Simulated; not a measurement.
# Re, PBEsol: a self-consistent calculation at fixed positions

Program: an electronic-structure code (development build), plane waves with its own PAW datasets. The system is an isolated atom, molecule or cluster in a periodic box.

## Input

Lengths are in Å, energies in eV and positions fractional. Keys for the starting density, mixing and convergence are left out.

```yaml
crystal:
  lattice:
    - [9.396034, 0.0, 0.0]
    - [0.0, 9.500956, 0.0]
    - [0.0, 0.0, 9.75832]
  atoms:
    - { symbol: Re, position: [0.5, 0.5, 0.5], spin: 5.0 }
kpoints:
  mp_grid: { grid: [1, 1, 1], shift: [0.0, 0.0, 0.0] }
magnetization:
  spin_polarized: true
scf:
  occupations: { method: fermi_dirac, width: 0.0105 }
hamiltonian:
  pseudopotentials: { kind: paw }
  xc: pbesol
basis:
  ecutwfc: 420
```

## Result

- Free energy: -10728.4413 eV per cell, -10728.4413 eV per atom (its zero depends on the PAW datasets)
- Energy extrapolated to zero smearing: -10728.4413 eV per cell
- Valence electrons: 15
- k-points at the start of the run: 1
- Spin: collinear
- Total spin moment of the cell: about 5.0 μB

Electrons near each atom are the smooth valence density's integral over a sphere (radii in Å: Re 1.40). The spheres may overlap, only waves up to 11 Å⁻¹ are summed, and the values aren't ionic charges. The spin moments are the program's own, from other spheres that don't overlap.

| Atom | Electrons | Spin moment, μB |
|---|---|---|
| Re 1 | 12.91 | 5.00 |

Long-wave Fourier components of the smooth valence density, as its integral over the cell times exp(-iG·r), in electrons:

| h k l | d, Å | Re | Im |
|---|---|---|---|
| 0 0 1 | 9.758 | -14.0 | 0.00 |
| 0 1 0 | 9.501 | -13.9 | 0.00 |
| 1 0 0 | 9.396 | -13.9 | 0.00 |
| 0 1 1 | 6.807 | 13.0 | 0.00 |
| 0 1 -1 | 6.807 | 13.0 | 0.00 |
| 1 0 1 | 6.769 | 13.0 | 0.00 |
| 1 0 -1 | 6.769 | 13.0 | 0.00 |
| 1 1 0 | 6.681 | 13.0 | 0.00 |
| 1 -1 0 | 6.681 | 13.0 | 0.00 |
| 1 1 1 | 5.513 | -12.2 | 0.00 |
| 1 1 -1 | 5.513 | -12.2 | 0.00 |
| 1 -1 1 | 5.513 | -12.2 | 0.00 |
| 1 -1 -1 | 5.513 | -12.2 | 0.00 |
| 0 0 2 | 4.879 | 11.6 | 0.00 |

This state isn't known to be the ground state.
